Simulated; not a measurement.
# La2O2Se, HSE06: a self-consistent calculation at fixed positions

Program: an electronic-structure code (development build), plane waves with its own PAW datasets. The cell is a known structure type with other elements put in, then strained and with its atoms displaced. It was generated, and needn't be a real material.

## Input

Lengths are in Å, energies in eV and positions fractional. Keys for the starting density, mixing and convergence are left out.

```yaml
crystal:
  lattice:
    - [0.04215, 4.000187, 0.017158]
    - [3.921851, 0.04215, -0.051348]
    - [2.063648, 1.993886, -6.028063]
  atoms:
    - { symbol: La, position: [0.349315, 0.333921, 0.3163] }
    - { symbol: La, position: [0.653083, 0.669216, 0.690395] }
    - { symbol: O, position: [0.746187, 0.234482, 0.518641] }
    - { symbol: O, position: [0.257247, 0.758574, 0.489646] }
    - { symbol: Se, position: [0.995232, 0.981636, 0.99875] }
kpoints:
  mp_grid: { grid: [3, 3, 2], shift: [0, 0, 0] }
magnetization:
  spin_polarized: false
scf:
  occupations: { method: methfessel_paxton, width: 0.0192 }
hamiltonian:
  pseudopotentials: { kind: paw }
  xc: hse06
basis:
  ecutwfc: 420
```

## Result

The hybrid ran on the mesh above. Its free energy and density were then corrected to a 5×5×3 mesh, by adding the change that a PBE run showed between the two meshes.

- Free energy: -19124.4978 eV per cell, -3824.8996 eV per atom (its zero depends on the PAW datasets)
- Valence electrons: 50
- k-points at the start of the run: 10
- Spin: not polarised

Electrons near each atom are the smooth valence density's integral over a sphere (radii in Å: La 1.40, O 0.95, Se 1.40). The spheres may overlap, only waves up to 11 Å⁻¹ are summed, and the values aren't ionic charges.

| Atom | Electrons |
|---|---|
| La 1 | 8.38 |
| La 2 | 8.42 |
| O 3 | 5.86 |
| O 4 | 5.86 |
| Se 5 | 15.08 |

Long-wave Fourier components of the smooth valence density, as the integral over the cell of the density times exp(-iG·r), in electrons:

| h k l | d, Å | Re | Im |
|---|---|---|---|
| 0 0 1 | 6.009 | -3.17 | 0.55 |
| 1 0 0 | 3.805 | 5.71 | 0.44 |
| 1 0 1 | 3.784 | 6.04 | 0.67 |
| 0 1 1 | 3.757 | 5.80 | 1.75 |
| 0 1 0 | 3.698 | 7.73 | 1.52 |
| 0 0 2 | 3.005 | 14.2 | -0.06 |
| 1 0 -1 | 2.844 | 18.9 | 0.35 |
| 0 1 2 | 2.840 | 16.6 | 1.04 |
| 1 1 1 | 2.830 | 8.76 | 1.46 |
| 1 0 2 | 2.817 | 19.0 | 0.04 |
| 1 -1 0 | 2.770 | 8.52 | -0.58 |
| 0 1 -1 | 2.765 | 15.8 | 1.13 |
| 1 1 2 | 2.573 | 15.7 | 1.35 |
| 1 1 0 | 2.548 | 15.1 | 1.52 |

This state isn't known to be the ground state.
